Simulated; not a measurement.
# Te6Mo6Ag, r2SCAN: a self-consistent calculation at fixed positions

Program: an electronic-structure code (development build), plane waves with its own PAW datasets. The cell is strained, with displaced atoms. It was generated, and needn't be a real material.

## Input

Lengths are in Å, energies in eV and positions fractional. Keys for the starting density, mixing and convergence are left out.

```yaml
crystal:
  lattice:
    - [0.001141, 4.569729, 9.6e-05]
    - [8.781516, -2.282694, 0.000776]
    - [4.418924, 0.000926, -7.997373]
  atoms:
    - { symbol: Te, position: [0.866182, 0.759783, 0.643486] }
    - { symbol: Te, position: [0.077111, 0.198914, 0.368128] }
    - { symbol: Mo, position: [0.696421, 0.452284, 0.680487] }
    - { symbol: Mo, position: [0.311374, 0.558493, 0.283706] }
    - { symbol: Ag, position: [0.991748, 0.014945, 0.003291] }
    - { symbol: Mo, position: [0.867906, 0.692178, 0.39822] }
    - { symbol: Mo, position: [0.155, 0.333049, 0.633081] }
    - { symbol: Te, position: [0.849705, 0.656067, 0.09442] }
    - { symbol: Te, position: [0.207635, 0.380421, 0.901156] }
    - { symbol: Te, position: [0.486487, 0.060984, 0.732911] }
    - { symbol: Te, position: [0.448341, 0.917316, 0.254714] }
    - { symbol: Mo, position: [0.704412, 0.38567, 0.407889] }
    - { symbol: Mo, position: [0.255668, 0.623219, 0.597522] }
kpoints:
  mp_grid: { grid: [4, 3, 3], shift: [0.5, 0.0, 0.5] }
magnetization:
  spin_polarized: false
scf:
  occupations: { method: fermi_dirac, width: 0.0225 }
  lower_state_search: "off"
hamiltonian:
  pseudopotentials: { kind: paw }
  xc: r2scan
basis:
  ecutwfc: 500
```

## Result

- Free energy: -79377.5455 eV per cell, -6105.9650 eV per atom (its zero depends on the PAW datasets)
- Energy extrapolated to zero smearing: -79377.5381 eV per cell
- Valence electrons: 199
- k-points at the start of the run: 18
- Spin: not polarised

Electrons near each atom are the smooth valence density's integral over a sphere (radii in Å: Te 1.40, Mo 1.40, Ag 1.40). The spheres may overlap, only waves up to 11 Å⁻¹ are summed, and the values aren't ionic charges.

| Atom | Electrons |
|---|---|
| Te 1 | 14.45 |
| Te 2 | 14.10 |
| Mo 3 | 13.18 |
| Mo 4 | 12.69 |
| Ag 5 | 17.96 |
| Mo 6 | 13.01 |
| Mo 7 | 12.87 |
| Te 8 | 14.28 |
| Te 9 | 14.32 |
| Te 10 | 14.05 |
| Te 11 | 14.16 |
| Mo 12 | 12.77 |
| Mo 13 | 13.21 |

Long-wave Fourier components of the smooth valence density, as its integral over the cell times exp(-iG·r), in electrons:

| h k l | d, Å | Re | Im |
|---|---|---|---|
| 0 0 1 | 7.998 | -27.1 | 1.87 |
| 0 1 1 | 7.709 | 44.5 | -6.10 |
| 0 1 0 | 7.687 | -22.8 | 5.16 |
| 0 1 2 | 4.564 | 27.3 | 2.04 |
| 0 1 -1 | 4.551 | 9.79 | 3.77 |
| 0 2 1 | 4.391 | 15.5 | 4.13 |
| 1 0 0 | 4.381 | 23.2 | -3.71 |
| 1 -1 0 | 4.380 | 19.1 | -2.39 |
| 1 0 1 | 4.087 | 10.8 | -6.54 |
| 1 -1 -1 | 4.086 | 10.3 | 4.04 |
| 0 0 2 | 3.999 | -9.39 | -6.06 |
| 0 2 2 | 3.855 | -20.8 | -4.18 |
| 0 2 0 | 3.844 | 9.43 | -4.65 |
| 1 0 -1 | 3.637 | 6.25 | -1.94 |

This state isn't known to be the ground state.
